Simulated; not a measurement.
# Ag4Zn, r2SCAN: a self-consistent calculation at fixed positions

Program: an electronic-structure code (development build), plane waves with its own PAW datasets. The cell is a known structure type with other elements put in, then strained and with its atoms displaced. It was generated, and needn't be a real material.

## Input

Lengths are in Å, energies in eV and positions fractional. Keys for the starting density, mixing and convergence are left out.

```yaml
crystal:
  lattice:
    - [-6.1e-05, -0.002126, 4.020945]
    - [3.24874, -3.253729, 2.012141]
    - [3.248478, 3.253406, -2.012238]
  atoms:
    - { symbol: Ag, position: [0.410827, 0.791026, 0.606704] }
    - { symbol: Ag, position: [0.189822, 0.406505, 0.80298] }
    - { symbol: Ag, position: [0.590851, 0.206593, 0.41345] }
    - { symbol: Ag, position: [0.790532, 0.607171, 0.188749] }
    - { symbol: Zn, position: [0.999832, 8.0e-06, 0.999933] }
kpoints:
  mp_grid: { grid: [5, 4, 4], shift: [0.0, 0.5, 0.5] }
magnetization:
  spin_polarized: false
scf:
  occupations: { method: methfessel_paxton, width: 0.0653 }
  lower_state_search: "off"
hamiltonian:
  pseudopotentials: { kind: paw }
  xc: r2scan
basis:
  ecutwfc: 500
```

## Result

- Free energy: -33741.4189 eV per cell, -6748.2838 eV per atom (its zero depends on the PAW datasets)
- Energy extrapolated to zero smearing: -33741.4186 eV per cell
- Valence electrons: 88
- k-points at the start of the run: 40
- Spin: not polarised

Electrons near each atom are the smooth valence density's integral over a sphere (radii in Å: Ag 1.40, Zn 1.40). The spheres may overlap, only waves up to 11 Å⁻¹ are summed, and the values aren't ionic charges.

| Atom | Electrons |
|---|---|
| Ag 1 | 18.12 |
| Ag 2 | 18.12 |
| Ag 3 | 18.10 |
| Ag 4 | 18.10 |
| Zn 5 | 11.13 |

Long-wave Fourier components of the smooth valence density, as its integral over the cell times exp(-iG·r), in electrons:

| h k l | d, Å | Re | Im |
|---|---|---|---|
| 0 1 0 | 4.597 | -7.10 | 1.16 |
| 0 0 1 | 4.597 | -4.69 | 1.94 |
| 1 1 -1 | 3.422 | -5.43 | -1.47 |
| 1 0 -1 | 3.419 | -1.80 | -0.14 |
| 1 1 0 | 3.419 | -5.19 | -0.40 |
| 1 0 0 | 3.419 | -5.69 | 0.66 |
| 0 1 -1 | 3.252 | -4.55 | 2.18 |
| 0 1 1 | 3.249 | -4.48 | 1.03 |
| 1 2 -1 | 2.358 | -1.79 | -1.56 |
| 1 1 -2 | 2.358 | 47.7 | 1.94 |
| 1 2 0 | 2.356 | 48.0 | -0.29 |
| 1 0 -2 | 2.356 | -6.10 | 0.34 |
| 1 -1 0 | 2.356 | -1.57 | 0.86 |
| 1 0 1 | 2.355 | 47.8 | 0.40 |

This state isn't known to be the ground state.
